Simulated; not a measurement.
# Br6Cs2, PBE: a self-consistent calculation at fixed positions

Program: an electronic-structure code (development build), plane waves with its own PAW datasets. The cell is a known structure type with other elements put in, at an estimated volume. It was generated, and needn't be a real material.

## Input

Lengths are in Å, energies in eV and positions fractional. Keys for the starting density, mixing and convergence are left out.

```yaml
crystal:
  lattice:
    - [8.223802, 0.0, 0.0]
    - [-4.111901, 7.122022, 0.0]
    - [0.0, 0.0, 4.694541]
  atoms:
    - { symbol: Br, position: [0.3877, 0.3019, 0.25] }
    - { symbol: Br, position: [0.0858, 0.3877, 0.75] }
    - { symbol: Br, position: [0.6981, 0.0858, 0.25] }
    - { symbol: Br, position: [0.6123, 0.6981, 0.75] }
    - { symbol: Br, position: [0.9142, 0.6123, 0.25] }
    - { symbol: Br, position: [0.3019, 0.9142, 0.75] }
    - { symbol: Cs, position: [0.3333, 0.6667, 0.25] }
    - { symbol: Cs, position: [0.6666, 0.3333, 0.75] }
kpoints:
  mp_grid: { grid: [3, 3, 4], shift: [0.0, 0.0, 0.5] }
magnetization:
  spin_polarized: false
scf:
  occupations: { method: cold, width: 0.2373 }
  lower_state_search: "off"
hamiltonian:
  pseudopotentials: { kind: paw }
  xc: pbe
basis:
  ecutwfc: 420
```

## Result

- Free energy: -28042.5241 eV per cell, -3505.3155 eV per atom (its zero depends on the PAW datasets)
- Energy extrapolated to zero smearing: -28042.5521 eV per cell
- Valence electrons: 60
- k-points at the start of the run: 10
- Spin: not polarised

Electrons near each atom are the smooth valence density's integral over a sphere (radii in Å: Br 1.40, Cs 1.40). The spheres may overlap, only waves up to 11 Å⁻¹ are summed, and the values aren't ionic charges.

| Atom | Electrons |
|---|---|
| Br 1 | 5.90 |
| Br 2 | 5.90 |
| Br 3 | 5.90 |
| Br 4 | 5.90 |
| Br 5 | 5.90 |
| Br 6 | 5.90 |
| Cs 7 | 6.76 |
| Cs 8 | 6.76 |

Long-wave Fourier components of the smooth valence density, as its integral over the cell times exp(-iG·r), in electrons:

| h k l | d, Å | Re | Im |
|---|---|---|---|
| 0 1 0 | 7.122 | -9.81 | 0.00 |
| 1 0 0 | 7.122 | -9.81 | 0.00 |
| 1 -1 0 | 7.122 | -9.81 | 0.00 |
| 1 1 0 | 4.112 | -0.19 | 0.00 |
| 1 -2 0 | 4.112 | -0.19 | 0.00 |
| 2 -1 0 | 4.112 | -0.19 | 0.01 |
| 0 1 1 | 3.920 | 1.17 | 0.00 |
| 0 1 -1 | 3.920 | -1.17 | 0.00 |
| 1 0 1 | 3.920 | -1.17 | 0.00 |
| 1 0 -1 | 3.920 | 1.17 | 0.00 |
| 1 -1 1 | 3.920 | 1.17 | 0.00 |
| 1 -1 -1 | 3.920 | -1.17 | 0.00 |
| 0 2 0 | 3.561 | -5.14 | 0.00 |
| 2 0 0 | 3.561 | -5.14 | 0.00 |

This state isn't known to be the ground state.
